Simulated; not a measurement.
# Sn2P2O6H2, a composed functional: a self-consistent calculation at fixed positions

Program: an electronic-structure code (development build), plane waves with its own PAW datasets. The cell is strained, with displaced atoms. It was generated, and needn't be a real material.

## Input

Lengths are in Å, energies in eV and positions fractional. Keys for the starting density, mixing and convergence are left out.

```yaml
crystal:
  lattice:
    - [4.866731, 0.11276, 3.787149]
    - [3.650706, -6.395909, -0.130577]
    - [2.60451, -0.015435, -3.899089]
  atoms:
    - { symbol: Sn, position: [0.762972, 0.266442, 0.835211] }
    - { symbol: Sn, position: [0.030874, 0.733709, 0.602452] }
    - { symbol: P, position: [0.364976, 0.288331, 0.254332] }
    - { symbol: P, position: [0.651783, 0.71467, 0.031058] }
    - { symbol: O, position: [0.593254, 0.153939, 0.186322] }
    - { symbol: O, position: [0.752076, 0.836456, 0.830173] }
    - { symbol: O, position: [0.134073, 0.44136, 0.966952] }
    - { symbol: O, position: [0.573598, 0.567384, 0.89519] }
    - { symbol: O, position: [0.405848, 0.380674, 0.496458] }
    - { symbol: O, position: [0.780188, 0.617277, 0.376154] }
    - { symbol: H, position: [0.262565, 0.148223, 0.375104] }
    - { symbol: H, position: [0.407306, 0.863419, 0.022049] }
kpoints:
  mp_grid: { grid: [3, 3, 4], shift: [0.5, 0.0, 0.0] }
magnetization:
  spin_polarized: false
scf:
  occupations: { method: gaussian, width: 0.0115 }
  lower_state_search: "off"
hamiltonian:
  pseudopotentials: { kind: paw }
  xc: { exchange: r2scan, correlation: pbesol }
total_charge: -1
basis:
  ecutwfc: 500
```

## Result

- Free energy: -17066.0651 eV per cell, -1422.1721 eV per atom (its zero depends on the PAW datasets)
- Energy extrapolated to zero smearing: -17066.0651 eV per cell
- Valence electrons: 77
- k-points at the start of the run: 19
- Spin: not polarised

Electrons near each atom are the smooth valence density's integral over a sphere (radii in Å: Sn 1.40, P 1.39, O 0.95, H 0.66). The spheres may overlap, only waves up to 11 Å⁻¹ are summed, and the values aren't ionic charges.

| Atom | Electrons |
|---|---|
| Sn 1 | 12.11 |
| Sn 2 | 12.15 |
| P 3 | 8.24 |
| P 4 | 8.69 |
| O 5 | 5.98 |
| O 6 | 6.08 |
| O 7 | 5.82 |
| O 8 | 5.88 |
| O 9 | 5.92 |
| O 10 | 5.87 |
| H 11 | 0.80 |
| H 12 | 0.74 |

Long-wave Fourier components of the smooth valence density, as its integral over the cell times exp(-iG·r), in electrons:

| h k l | d, Å | Re | Im |
|---|---|---|---|
| 0 1 0 | 6.441 | -15.7 | 0.43 |
| 1 0 0 | 5.626 | -2.22 | 17.4 |
| 1 1 0 | 5.473 | -2.14 | 16.9 |
| 0 1 1 | 4.400 | -5.89 | -10.9 |
| 0 0 1 | 4.392 | 4.71 | 11.3 |
| 1 0 -1 | 3.859 | 0.74 | -0.24 |
| 1 1 1 | 3.599 | -0.09 | -0.18 |
| 1 -1 0 | 3.581 | 2.14 | -9.16 |
| 1 2 0 | 3.463 | 2.37 | -8.91 |
| 1 -1 -1 | 3.347 | -2.44 | 19.5 |
| 1 1 -1 | 3.275 | 1.43 | -19.8 |
| 0 2 0 | 3.221 | -17.0 | -0.48 |
| 0 2 1 | 3.168 | -5.05 | -6.27 |
| 1 0 1 | 3.167 | -13.2 | 16.2 |

This state isn't known to be the ground state.
